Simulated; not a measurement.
# Rh3B2Nd, PBE: a self-consistent calculation at fixed positions

Program: an electronic-structure code (development build), plane waves with its own PAW datasets. The cell matches entry 1510784 of the Crystallography Open Database, at 0.967 times its volume per atom.

## Input

Lengths are in Å, energies in eV and positions fractional. Keys for the starting density, mixing and convergence are left out.

```yaml
crystal:
  lattice:
    - [5.38282844, 0.0, 0.0]
    - [-2.69141422, 4.66166986, 0.0]
    - [0.0, 0.0, 3.08353097]
  atoms:
    - { symbol: Rh, position: [0.5, 0.0, 0.5], spin: 1, spin_axis: [0.0, 0.0, 1.0] }
    - { symbol: Rh, position: [0.5, 0.5, 0.5], spin: -1, spin_axis: [0.0, 0.0, 1.0] }
    - { symbol: Rh, position: [0.0, 0.5, 0.5], spin: 1, spin_axis: [0.0, 0.0, 1.0] }
    - { symbol: B, position: [0.3333, 0.6667, 0.0] }
    - { symbol: B, position: [0.6666, 0.3333, 0.0] }
    - { symbol: Nd, position: [0.0, 0.0, 0.0], spin: -3, spin_axis: [0.0, 0.0, 1.0] }
kpoints:
  mp_grid: { grid: [4, 4, 6], shift: [0.0, 0.0, 0.0] }
magnetization:
  noncollinear: true
  spin_orbit: false
scf:
  occupations: { method: fermi_dirac }
hamiltonian:
  pseudopotentials: { kind: paw }
  xc: pbe
basis:
  ecutwfc: 420
```

## Result

- Free energy: -26855.3988 eV per cell, -4475.8998 eV per atom (its zero depends on the PAW datasets)
- Energy extrapolated to zero smearing: -26855.3177 eV per cell
- Valence electrons: 71
- k-points at the start of the run: 96 (the crystal's symmetry wasn't imposed)
- Spin: spinor wavefunctions
- Total spin moment of the cell: about (0.0, 0.0, -3.1) μB

Electrons near each atom are the smooth valence density's integral over a sphere (radii in Å: Rh 1.40, B 1.15, Nd 1.40). The spheres may overlap, only waves up to 11 Å⁻¹ are summed, and the values aren't ionic charges. The spin moments are the program's own, under a smooth weight round each atom that overlaps its neighbours', so an atom can show some of a neighbour's spin and they needn't add up to the total.

| Atom | Electrons | Spin moment (x, y, z), μB |
|---|---|---|
| Rh 1 | 16.72 | 0.00, 0.00, 0.04 |
| Rh 2 | 16.72 | 0.00, 0.00, 0.04 |
| Rh 3 | 16.73 | 0.00, 0.00, 0.03 |
| B 4 | 3.08 | 0.00, 0.00, 0.01 |
| B 5 | 3.08 | 0.00, 0.00, 0.01 |
| Nd 6 | 11.70 | 0.00, 0.00, -2.92 |

Long-wave Fourier components of the smooth valence density, as its integral over the cell times exp(-iG·r), in electrons:

| h k l | d, Å | Re | Im |
|---|---|---|---|
| 0 1 0 | 4.662 | -6.14 | 0.00 |
| 1 0 0 | 4.662 | -6.14 | 0.00 |
| 1 -1 0 | 4.662 | -6.14 | 0.00 |
| 0 0 1 | 3.083 | -23.1 | 0.00 |
| 1 1 0 | 2.691 | -1.98 | 0.00 |
| 1 -2 0 | 2.691 | -1.98 | 0.00 |
| 2 -1 0 | 2.691 | -1.98 | 0.00 |
| 0 1 1 | 2.572 | 13.5 | 0.00 |
| 0 1 -1 | 2.572 | 13.5 | 0.00 |
| 1 0 1 | 2.572 | 13.5 | 0.00 |
| 1 0 -1 | 2.572 | 13.5 | 0.00 |
| 1 -1 1 | 2.572 | 13.5 | 0.00 |
| 1 -1 -1 | 2.572 | 13.5 | 0.00 |
| 0 2 0 | 2.331 | 28.3 | 0.00 |

This state isn't known to be the ground state. An open f shell has many self-consistent states, and a run often ends in a higher one.
